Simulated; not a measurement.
# S8Y4K2Co2, r2SCAN: a self-consistent calculation at fixed positions

Program: an electronic-structure code (development build), plane waves with its own PAW datasets. The cell is a slab in vacuum. It was generated, and needn't be a real material.

## Input

Lengths are in Å, energies in eV and positions fractional. Keys for the starting density, mixing and convergence are left out.

```yaml
crystal:
  lattice:
    - [7.088061, 0.0, 0.0]
    - [0.019459, -13.919837, 0.0]
    - [0.0, 0.0, 14.269378]
  atoms:
    - { symbol: S, position: [0.551349, 0.605403, 0.118098] }
    - { symbol: S, position: [0.688077, 0.103689, 0.261764] }
    - { symbol: S, position: [0.700149, 0.388728, 0.266762] }
    - { symbol: S, position: [0.568088, 0.888557, 0.127364] }
    - { symbol: "Y", position: [0.343748, 0.079386, 0.164973] }
    - { symbol: "Y", position: [0.848449, 0.561764, 0.239803] }
    - { symbol: "Y", position: [0.890242, 0.923135, 0.228633] }
    - { symbol: "Y", position: [0.324366, 0.439869, 0.142521] }
    - { symbol: S, position: [0.003739, 0.017758, 0.071876] }
    - { symbol: S, position: [0.043405, 0.500131, 0.041996] }
    - { symbol: K, position: [0.826381, 0.247833, 0.088622] }
    - { symbol: K, position: [0.218537, 0.74441, 0.037351] }
    - { symbol: S, position: [0.255655, 0.262124, 0.180124] }
    - { symbol: S, position: [0.963748, 0.763545, 0.214713] }
    - { symbol: Co, position: [0.338681, 0.240897, 0.009859] }
    - { symbol: Co, position: [0.742507, 0.748576, 0.106049] }
kpoints:
  mp_grid: { grid: [3, 2, 1], shift: [0.0, 0.0, 0.0] }
magnetization:
  spin_polarized: false
scf:
  occupations: { method: fermi_dirac }
  lower_state_search: "off"
hamiltonian:
  pseudopotentials: { kind: paw }
  xc: r2scan
basis:
  ecutwfc: 500
```

## Result

- Free energy: -36042.5503 eV per cell, -2252.6594 eV per atom (its zero depends on the PAW datasets)
- Energy extrapolated to zero smearing: -36042.2989 eV per cell
- Valence electrons: 144
- k-points at the start of the run: 4
- Spin: not polarised

Electrons near each atom are the smooth valence density's integral over a sphere (radii in Å: S 1.32, Y 1.40, K 1.40, Co 1.39). The spheres may overlap, only waves up to 11 Å⁻¹ are summed, and the values aren't ionic charges.

| Atom | Electrons |
|---|---|
| S 1 | 5.28 |
| S 2 | 5.16 |
| S 3 | 5.17 |
| S 4 | 5.25 |
| Y 5 | 8.66 |
| Y 6 | 8.68 |
| Y 7 | 8.97 |
| Y 8 | 8.74 |
| S 9 | 5.20 |
| S 10 | 5.20 |
| K 11 | 7.80 |
| K 12 | 7.80 |
| S 13 | 5.34 |
| S 14 | 5.58 |
| Co 15 | 15.99 |
| Co 16 | 16.41 |

Long-wave Fourier components of the smooth valence density, as its integral over the cell times exp(-iG·r), in electrons:

| h k l | d, Å | Re | Im |
|---|---|---|---|
| 0 0 1 | 14.269 | 81.7 | -90.9 |
| 0 1 0 | 13.920 | -0.25 | -0.94 |
| 0 1 1 | 9.964 | 5.07 | -3.21 |
| 0 1 -1 | 9.964 | -6.59 | -0.79 |
| 0 0 2 | 7.135 | -4.69 | -71.1 |
| 1 0 0 | 7.088 | 0.87 | 7.93 |
| 0 2 0 | 6.960 | -19.3 | -2.28 |
| 0 1 2 | 6.349 | 7.42 | -9.43 |
| 0 1 -2 | 6.349 | -13.1 | -6.98 |
| 1 0 1 | 6.348 | 15.9 | -14.9 |
| 1 0 -1 | 6.348 | -23.4 | -7.98 |
| 1 1 0 | 6.320 | -28.1 | 15.9 |
| 1 -1 0 | 6.313 | 29.6 | -14.1 |
| 0 2 1 | 6.255 | -25.5 | -4.02 |

This state isn't known to be the ground state.
